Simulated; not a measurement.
# Ge3Cu3, PBE: a self-consistent calculation at fixed positions

Program: an electronic-structure code (development build), plane waves with its own PAW datasets. The system is an isolated atom, molecule or cluster in a periodic box.

## Input

Lengths are in Å, energies in eV and positions fractional. Keys for the starting density, mixing and convergence are left out.

```yaml
crystal:
  lattice:
    - [13.02754, 0.0, 0.0]
    - [0.0, 16.186627, 0.0]
    - [0.0, 0.0, 14.604994]
  atoms:
    - { symbol: Ge, position: [0.477325111, 0.508776725, 0.506871725] }
    - { symbol: Cu, position: [0.601890305, 0.455770977, 0.561766522] }
    - { symbol: Cu, position: [0.398109695, 0.438242428, 0.390418431] }
    - { symbol: Ge, position: [0.455774125, 0.32041201, 0.3551107] }
    - { symbol: Cu, position: [0.410554643, 0.616240944, 0.5461944] }
    - { symbol: Ge, position: [0.498194027, 0.67958799, 0.6448893] }
kpoints:
  mp_grid: { grid: [1, 1, 1], shift: [0.0, 0.0, 0.0] }
magnetization:
  spin_polarized: false
scf:
  occupations: { method: fermi_dirac, width: 0.0184 }
  lower_state_search: "off"
hamiltonian:
  pseudopotentials: { kind: paw }
  xc: pbe
total_charge: -1
basis:
  ecutwfc: 420
```

## Result

- Free energy: -32751.5309 eV per cell, -5458.5885 eV per atom (its zero depends on the PAW datasets)
- Energy extrapolated to zero smearing: -32751.5308 eV per cell
- Valence electrons: 100
- k-points at the start of the run: 1
- Spin: not polarised

Electrons near each atom are the smooth valence density's integral over a sphere (radii in Å: Ge 1.40, Cu 1.40). The spheres may overlap, only waves up to 11 Å⁻¹ are summed, and the values aren't ionic charges.

| Atom | Electrons |
|---|---|
| Ge 1 | 13.60 |
| Cu 2 | 18.51 |
| Cu 3 | 18.61 |
| Ge 4 | 12.73 |
| Cu 5 | 18.92 |
| Ge 6 | 12.74 |

Long-wave Fourier components of the smooth valence density, as its integral over the cell times exp(-iG·r), in electrons:

| h k l | d, Å | Re | Im |
|---|---|---|---|
| 0 1 0 | 16.187 | -75.5 | 1.08 |
| 0 0 1 | 14.605 | -80.9 | 1.13 |
| 1 0 0 | 13.027 | -86.7 | -15.9 |
| 0 1 1 | 10.844 | 38.1 | -2.87 |
| 0 1 -1 | 10.844 | 89.5 | -2.12 |
| 1 1 0 | 10.149 | 66.8 | 8.61 |
| 1 -1 0 | 10.149 | 62.2 | 12.6 |
| 1 0 1 | 9.722 | 58.7 | 10.4 |
| 1 0 -1 | 9.722 | 80.8 | 13.7 |
| 1 1 1 | 8.334 | -25.5 | 4.02 |
| 1 1 -1 | 8.334 | -91.5 | -14.1 |
| 1 -1 1 | 8.334 | -64.7 | -18.3 |
| 1 -1 -1 | 8.334 | -36.3 | -3.26 |
| 0 2 0 | 8.093 | 26.8 | 2.77 |

This state isn't known to be the ground state.
